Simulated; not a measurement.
# YBaFe2O5, LDA: a self-consistent calculation at fixed positions

Program: an electronic-structure code (development build), plane waves with its own PAW datasets. The cell is a slab in vacuum. It was generated, and needn't be a real material.

## Input

Lengths are in Å, energies in eV and positions fractional. Keys for the starting density, mixing and convergence are left out.

```yaml
crystal:
  lattice:
    - [8.37356, 0.0, 0.0]
    - [0.00279, -3.841302, 0.0]
    - [0.0, 0.0, 11.459889]
  atoms:
    - { symbol: "Y", position: [0.375293, 0.001672, 0.177798] }
    - { symbol: Ba, position: [0.983984, 0.992574, 0.025909] }
    - { symbol: Fe, position: [0.073096, 0.495112, 0.254264] }
    - { symbol: Fe, position: [0.660469, 0.473659, 0.098394] }
    - { symbol: O, position: [0.865777, 0.487999, 0.184757] }
    - { symbol: O, position: [0.116935, 0.984097, 0.274345] }
    - { symbol: O, position: [0.632085, 0.985091, 0.083746] }
    - { symbol: O, position: [0.231434, 0.477434, 0.126503] }
    - { symbol: O, position: [0.516041, 0.485575, 0.228677] }
kpoints:
  mp_grid: { grid: [2, 5, 1], shift: [0.0, 0.0, 0.0] }
magnetization:
  spin_polarized: false
scf:
  occupations: { method: fermi_dirac, width: 0.1472 }
  lower_state_search: "off"
hamiltonian:
  pseudopotentials: { kind: paw }
  xc: lda
basis:
  ecutwfc: 420
```

## Result

- Free energy: -21140.9867 eV per cell, -2348.9985 eV per atom (its zero depends on the PAW datasets)
- Energy extrapolated to zero smearing: -21140.5604 eV per cell
- Valence electrons: 83
- k-points at the start of the run: 6
- Spin: not polarised

Electrons near each atom are the smooth valence density's integral over a sphere (radii in Å: Y 1.40, Ba 1.40, Fe 1.40, O 0.95). The spheres may overlap, only waves up to 11 Å⁻¹ are summed, and the values aren't ionic charges.

| Atom | Electrons |
|---|---|
| Y 1 | 8.90 |
| Ba 2 | 7.33 |
| Fe 3 | 15.99 |
| Fe 4 | 16.06 |
| O 5 | 5.51 |
| O 6 | 5.56 |
| O 7 | 5.57 |
| O 8 | 5.59 |
| O 9 | 5.57 |

Long-wave Fourier components of the smooth valence density, as the integral over the cell of the density times exp(-iG·r), in electrons:

| h k l | d, Å | Re | Im |
|---|---|---|---|
| 0 0 1 | 11.460 | 37.1 | -59.8 |
| 1 0 0 | 8.374 | 5.96 | -0.17 |
| 1 0 1 | 6.761 | -11.0 | 5.53 |
| 1 0 -1 | 6.761 | 1.26 | 15.1 |
| 0 0 2 | 5.730 | -20.1 | -36.3 |
| 1 0 2 | 4.729 | 0.92 | 28.2 |
| 1 0 -2 | 4.729 | -17.6 | 3.78 |
| 2 0 0 | 4.187 | 7.07 | -21.8 |
| 2 0 1 | 3.933 | -18.9 | -14.3 |
| 2 0 -1 | 3.933 | 12.2 | -1.25 |
| 0 1 0 | 3.841 | -18.9 | -2.92 |
| 0 0 3 | 3.820 | -12.9 | 1.82 |
| 0 1 1 | 3.642 | -7.24 | 16.8 |
| 0 1 -1 | 3.642 | -2.88 | -20.6 |

This state isn't known to be the ground state. Spin polarisation was switched off, and a magnetic state may lie much lower.
